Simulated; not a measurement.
# Pt4Hg2Br4, r2SCAN: a self-consistent calculation at fixed positions

Program: an electronic-structure code (development build), plane waves with its own PAW datasets. The cell is a known structure type with other elements put in, at an estimated volume, with no exact symmetry. It was generated, and needn't be a real material.

## Input

Lengths are in Å, energies in eV and positions fractional. Keys for the starting density, mixing and convergence are left out.

```yaml
crystal:
  lattice:
    - [4.22345422, 0.01315451, -0.02573131]
    - [0.02606881, 8.2773198, -0.0103136]
    - [-2.06566911, -0.01441229, 6.50158803]
  atoms:
    - { symbol: Pt, position: [0.568891, 0.142051, 0.361356] }
    - { symbol: Pt, position: [0.337991, 0.642865, 0.061928] }
    - { symbol: Pt, position: [0.384603, 0.851621, 0.571341] }
    - { symbol: Pt, position: [0.592584, 0.339015, 0.899796] }
    - { symbol: Hg, position: [0.970521, 0.970642, 0.002221] }
    - { symbol: Hg, position: [0.997776, 0.490709, 0.515576] }
    - { symbol: Br, position: [0.204924, 0.396385, 0.258651] }
    - { symbol: Br, position: [0.805743, 0.835702, 0.271643] }
    - { symbol: Br, position: [0.85313, 0.628233, 0.817268] }
    - { symbol: Br, position: [0.180346, 0.126395, 0.75615] }
kpoints:
  mp_grid: { grid: [5, 2, 3], shift: [0.0, 0.5, 0.0] }
magnetization:
  spin_polarized: false
scf:
  occupations: { method: fermi_dirac }
  lower_state_search: "off"
hamiltonian:
  pseudopotentials: { kind: paw }
  xc: r2scan
basis:
  ecutwfc: 500
```

## Result

- Free energy: -88966.4324 eV per cell, -8896.6432 eV per atom (its zero depends on the PAW datasets)
- Energy extrapolated to zero smearing: -88966.3720 eV per cell
- Valence electrons: 140
- k-points at the start of the run: 15
- Spin: not polarised

Electrons near each atom are the smooth valence density's integral over a sphere (radii in Å: Pt 1.40, Hg 1.40, Br 1.40). The spheres may overlap, only waves up to 11 Å⁻¹ are summed, and the values aren't ionic charges.

| Atom | Electrons |
|---|---|
| Pt 1 | 16.73 |
| Pt 2 | 17.13 |
| Pt 3 | 16.75 |
| Pt 4 | 16.81 |
| Hg 5 | 18.61 |
| Hg 6 | 18.65 |
| Br 7 | 6.29 |
| Br 8 | 6.21 |
| Br 9 | 6.42 |
| Br 10 | 6.16 |

Long-wave Fourier components of the smooth valence density, as its integral over the cell times exp(-iG·r), in electrons:

| h k l | d, Å | Re | Im |
|---|---|---|---|
| 0 1 0 | 8.277 | -0.75 | 3.18 |
| 0 0 1 | 6.489 | 4.56 | -0.87 |
| 0 1 -1 | 5.113 | 2.89 | 6.72 |
| 0 1 1 | 5.101 | 1.74 | -2.37 |
| 0 2 0 | 4.139 | 12.4 | 5.35 |
| 1 0 0 | 4.017 | -3.97 | -5.09 |
| 1 0 -1 | 4.015 | 1.87 | -0.50 |
| 1 1 -1 | 3.622 | 27.0 | 10.6 |
| 1 1 0 | 3.622 | 11.0 | 11.8 |
| 1 -1 0 | 3.607 | -19.3 | -3.84 |
| 1 -1 -1 | 3.603 | 27.4 | -2.66 |
| 0 2 -1 | 3.493 | 9.76 | -3.83 |
| 0 2 1 | 3.486 | -15.1 | -3.77 |
| 0 0 2 | 3.244 | 31.9 | 6.13 |

This state isn't known to be the ground state.
